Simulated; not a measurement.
# La2Cu8P6, PBE: a self-consistent calculation at fixed positions

Program: an electronic-structure code (development build), plane waves with its own PAW datasets. The cell is strained, with displaced atoms. It was generated, and needn't be a real material.

## Input

Lengths are in Å, energies in eV and positions fractional. Keys for the starting density, mixing and convergence are left out.

```yaml
crystal:
  lattice:
    - [5.728959, -0.086465, 0.087138]
    - [-0.086465, 5.760324, 0.018188]
    - [0.110697, 0.023105, 7.375667]
  atoms:
    - { symbol: La, position: [0.24374, 0.23633, 0.022585] }
    - { symbol: La, position: [0.752581, 0.753201, 0.982454] }
    - { symbol: Cu, position: [0.477858, 0.011749, 0.686123] }
    - { symbol: Cu, position: [0.484794, 0.503821, 0.675665] }
    - { symbol: Cu, position: [0.022395, 0.486173, 0.679509] }
    - { symbol: Cu, position: [0.025651, 0.991245, 0.66149] }
    - { symbol: Cu, position: [0.965474, 0.968132, 0.34683] }
    - { symbol: Cu, position: [0.982314, 0.506103, 0.330411] }
    - { symbol: Cu, position: [0.509977, 0.486543, 0.325242] }
    - { symbol: Cu, position: [0.526871, 0.985257, 0.326002] }
    - { symbol: P, position: [0.771545, 0.270923, 0.848189] }
    - { symbol: P, position: [0.243046, 0.763508, 0.844037] }
    - { symbol: P, position: [0.257414, 0.73597, 0.14119] }
    - { symbol: P, position: [0.771639, 0.26829, 0.152499] }
    - { symbol: P, position: [0.246295, 0.24598, 0.474729] }
    - { symbol: P, position: [0.742701, 0.743482, 0.521189] }
kpoints:
  mp_grid: { grid: [3, 3, 3], shift: [0.5, 0.0, 0.0] }
magnetization:
  spin_polarized: false
scf:
  occupations: { method: fermi_dirac }
  lower_state_search: "off"
hamiltonian:
  pseudopotentials: { kind: paw }
  xc: pbe
basis:
  ecutwfc: 420
```

## Result

- Free energy: -70042.8363 eV per cell, -4377.6773 eV per atom (its zero depends on the PAW datasets)
- Energy extrapolated to zero smearing: -70042.7840 eV per cell
- Valence electrons: 204
- k-points at the start of the run: 14
- Spin: not polarised

Electrons near each atom are the smooth valence density's integral over a sphere (radii in Å: La 1.40, Cu 1.40, P 1.39). The spheres may overlap, only waves up to 11 Å⁻¹ are summed, and the values aren't ionic charges.

| Atom | Electrons |
|---|---|
| La 1 | 8.37 |
| La 2 | 8.37 |
| Cu 3 | 18.78 |
| Cu 4 | 18.79 |
| Cu 5 | 18.89 |
| Cu 6 | 18.89 |
| Cu 7 | 18.91 |
| Cu 8 | 18.90 |
| Cu 9 | 18.82 |
| Cu 10 | 18.71 |
| P 11 | 4.88 |
| P 12 | 5.05 |
| P 13 | 4.83 |
| P 14 | 4.96 |
| P 15 | 4.86 |
| P 16 | 5.00 |

Long-wave Fourier components of the smooth valence density, as its integral over the cell times exp(-iG·r), in electrons:

| h k l | d, Å | Re | Im |
|---|---|---|---|
| 0 0 1 | 7.373 | -48.5 | 1.49 |
| 0 1 0 | 5.758 | -0.50 | 2.92 |
| 1 0 0 | 5.725 | 1.00 | 0.33 |
| 1 0 1 | 4.590 | 10.4 | -0.21 |
| 0 1 1 | 4.554 | 0.10 | -0.60 |
| 0 1 -1 | 4.523 | -3.59 | -2.75 |
| 1 0 -1 | 4.457 | -16.6 | -1.39 |
| 1 -1 0 | 4.123 | 7.47 | -1.82 |
| 1 1 0 | 4.000 | -7.89 | 3.83 |
| 0 0 2 | 3.687 | -57.3 | 3.11 |
| 1 -1 1 | 3.624 | -3.04 | -0.31 |
| 1 -1 -1 | 3.573 | -5.59 | 1.72 |
| 1 1 1 | 3.555 | 3.33 | -3.36 |
| 1 1 -1 | 3.478 | -9.14 | -5.01 |

This state isn't known to be the ground state.
